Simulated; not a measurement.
# Cu2Ir4S8Ni, a composed functional: a self-consistent calculation at fixed positions

Program: an electronic-structure code (development build), plane waves with its own PAW datasets. The cell is a crystal's, with a point defect. It was generated, and needn't be a real material.

## Input

Lengths are in Å, energies in eV and positions fractional. Keys for the starting density, mixing and convergence are left out.

```yaml
crystal:
  lattice:
    - [-0.019301, 7.068649, 0.056685]
    - [7.261296, -0.019301, 0.03132]
    - [3.598126, 3.48328, -5.072647]
  atoms:
    - { symbol: Cu, position: [0.995546, 0.005165, 0.992181] }
    - { symbol: Cu, position: [0.771831, 0.261271, 0.490511] }
    - { symbol: Ir, position: [0.89656, 0.64375, 0.731722] }
    - { symbol: Ir, position: [0.373874, 0.619094, 0.246024] }
    - { symbol: Ir, position: [0.388403, 0.607506, 0.75225] }
    - { symbol: Ir, position: [0.364407, 0.109692, 0.265794] }
    - { symbol: S, position: [0.629993, 0.399515, 0.212432] }
    - { symbol: S, position: [0.142236, 0.389407, 0.710629] }
    - { symbol: S, position: [0.174336, 0.408756, 0.188388] }
    - { symbol: S, position: [0.148364, 0.903179, 0.707648] }
    - { symbol: S, position: [0.145189, 0.886761, 0.259974] }
    - { symbol: S, position: [0.610808, 0.378401, 0.779606] }
    - { symbol: S, position: [0.601498, 0.844102, 0.284063] }
    - { symbol: S, position: [0.62669, 0.852387, 0.759723] }
    - { symbol: Ni, position: [0.3699, 0.001133, 0.737014] }
kpoints:
  mp_grid: { grid: [3, 3, 4], shift: [0.0, 0.5, 0.5] }
magnetization:
  spin_polarized: false
scf:
  occupations: { method: fermi_dirac }
  lower_state_search: "off"
hamiltonian:
  pseudopotentials: { kind: paw }
  xc: { exchange: { rpbe: 0.18, b88: 0.82 }, correlation: lyp }
total_charge: -1
basis:
  ecutwfc: 420
```

## Result

- Free energy: -74182.3657 eV per cell, -4945.4910 eV per atom (its zero depends on the PAW datasets)
- Energy extrapolated to zero smearing: -74182.2738 eV per cell
- Valence electrons: 173
- k-points at the start of the run: 18
- Spin: not polarised

Electrons near each atom are the smooth valence density's integral over a sphere (radii in Å: Cu 1.40, Ir 1.40, S 1.32, Ni 1.38). The spheres may overlap, only waves up to 11 Å⁻¹ are summed, and the values aren't ionic charges.

| Atom | Electrons |
|---|---|
| Cu 1 | 18.81 |
| Cu 2 | 18.59 |
| Ir 3 | 16.01 |
| Ir 4 | 16.10 |
| Ir 5 | 16.23 |
| Ir 6 | 16.20 |
| S 7 | 5.47 |
| S 8 | 5.46 |
| S 9 | 5.66 |
| S 10 | 6.16 |
| S 11 | 5.60 |
| S 12 | 5.51 |
| S 13 | 5.49 |
| S 14 | 5.64 |
| Ni 15 | 18.37 |

Long-wave Fourier components of the smooth valence density, as its integral over the cell times exp(-iG·r), in electrons:

| h k l | d, Å | Re | Im |
|---|---|---|---|
| 0 1 0 | 5.946 | 11.0 | 4.98 |
| 0 1 1 | 5.897 | -6.03 | 11.3 |
| 1 0 0 | 5.860 | -14.0 | -18.9 |
| 1 0 1 | 5.772 | 5.35 | -4.32 |
| 0 0 1 | 5.116 | -3.42 | 16.0 |
| 1 -1 0 | 5.079 | -6.16 | -9.99 |
| 1 1 1 | 5.051 | 11.1 | -6.65 |
| 0 2 1 | 3.631 | 30.2 | 11.5 |
| 1 1 0 | 3.627 | 21.8 | -13.6 |
| 1 -1 -1 | 3.614 | 21.6 | 9.24 |
| 1 -1 1 | 3.595 | 43.0 | -2.51 |
| 1 1 2 | 3.563 | 39.6 | 12.5 |
| 2 0 1 | 3.534 | 16.7 | 1.55 |
| 0 1 -1 | 3.098 | 25.9 | 12.0 |

This state isn't known to be the ground state.
